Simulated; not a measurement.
# RhMn3N, PBE: a self-consistent calculation at fixed positions

Program: an electronic-structure code (development build), plane waves with its own PAW datasets. The cell is a known structure type with other elements put in, then strained and with its atoms displaced. It was generated, and needn't be a real material.

## Input

Lengths are in Å, energies in eV and positions fractional. Keys for the starting density, mixing and convergence are left out.

```yaml
crystal:
  lattice:
    - [3.760644, 0.020504, 0.002128]
    - [0.020504, 3.702426, 0.032548]
    - [0.002128, 0.032548, 3.736133]
  atoms:
    - { symbol: Rh, position: [0.99349, 0.995764, 0.986564] }
    - { symbol: Mn, position: [0.026313, 0.467131, 0.510115] }
    - { symbol: Mn, position: [0.509199, 0.977495, 0.50131] }
    - { symbol: Mn, position: [0.519272, 0.497395, 0.986684] }
    - { symbol: "N", position: [0.505877, 0.47917, 0.518524] }
kpoints:
  mp_grid: { grid: [5, 5, 5], shift: [0.0, 0.0, 0.0] }
magnetization:
  spin_polarized: false
scf:
  occupations: { method: fermi_dirac }
  lower_state_search: "off"
hamiltonian:
  pseudopotentials: { kind: paw }
  xc: pbe
basis:
  ecutwfc: 420
```

## Result

- Free energy: -18483.9338 eV per cell, -3696.7868 eV per atom (its zero depends on the PAW datasets)
- Energy extrapolated to zero smearing: -18483.8276 eV per cell
- Valence electrons: 67
- k-points at the start of the run: 63
- Spin: not polarised

Electrons near each atom are the smooth valence density's integral over a sphere (radii in Å: Rh 1.40, Mn 1.40, N 1.02). The spheres may overlap, only waves up to 11 Å⁻¹ are summed, and the values aren't ionic charges.

| Atom | Electrons |
|---|---|
| Rh 1 | 16.47 |
| Mn 2 | 15.55 |
| Mn 3 | 15.61 |
| Mn 4 | 15.63 |
| N 5 | 5.47 |

Long-wave Fourier components of the smooth valence density, as its integral over the cell times exp(-iG·r), in electrons:

| h k l | d, Å | Re | Im |
|---|---|---|---|
| 1 0 0 | 3.760 | -3.05 | 0.81 |
| 0 0 1 | 3.736 | -3.02 | 3.34 |
| 0 1 0 | 3.702 | -2.81 | -1.10 |
| 0 1 1 | 2.653 | 2.86 | 0.21 |
| 1 1 0 | 2.653 | 2.84 | -1.27 |
| 1 0 1 | 2.652 | 3.02 | 2.65 |
| 1 0 -1 | 2.649 | 3.11 | 2.32 |
| 1 -1 0 | 2.624 | 3.54 | 3.72 |
| 0 1 -1 | 2.607 | 2.47 | 1.95 |
| 1 1 1 | 2.176 | 29.3 | 1.45 |
| 1 -1 -1 | 2.159 | 28.4 | -6.16 |
| 1 1 -1 | 2.150 | 28.9 | -0.58 |
| 1 -1 1 | 2.135 | 27.9 | -4.04 |
| 2 0 0 | 1.880 | 28.1 | -4.40 |

This state isn't known to be the ground state.
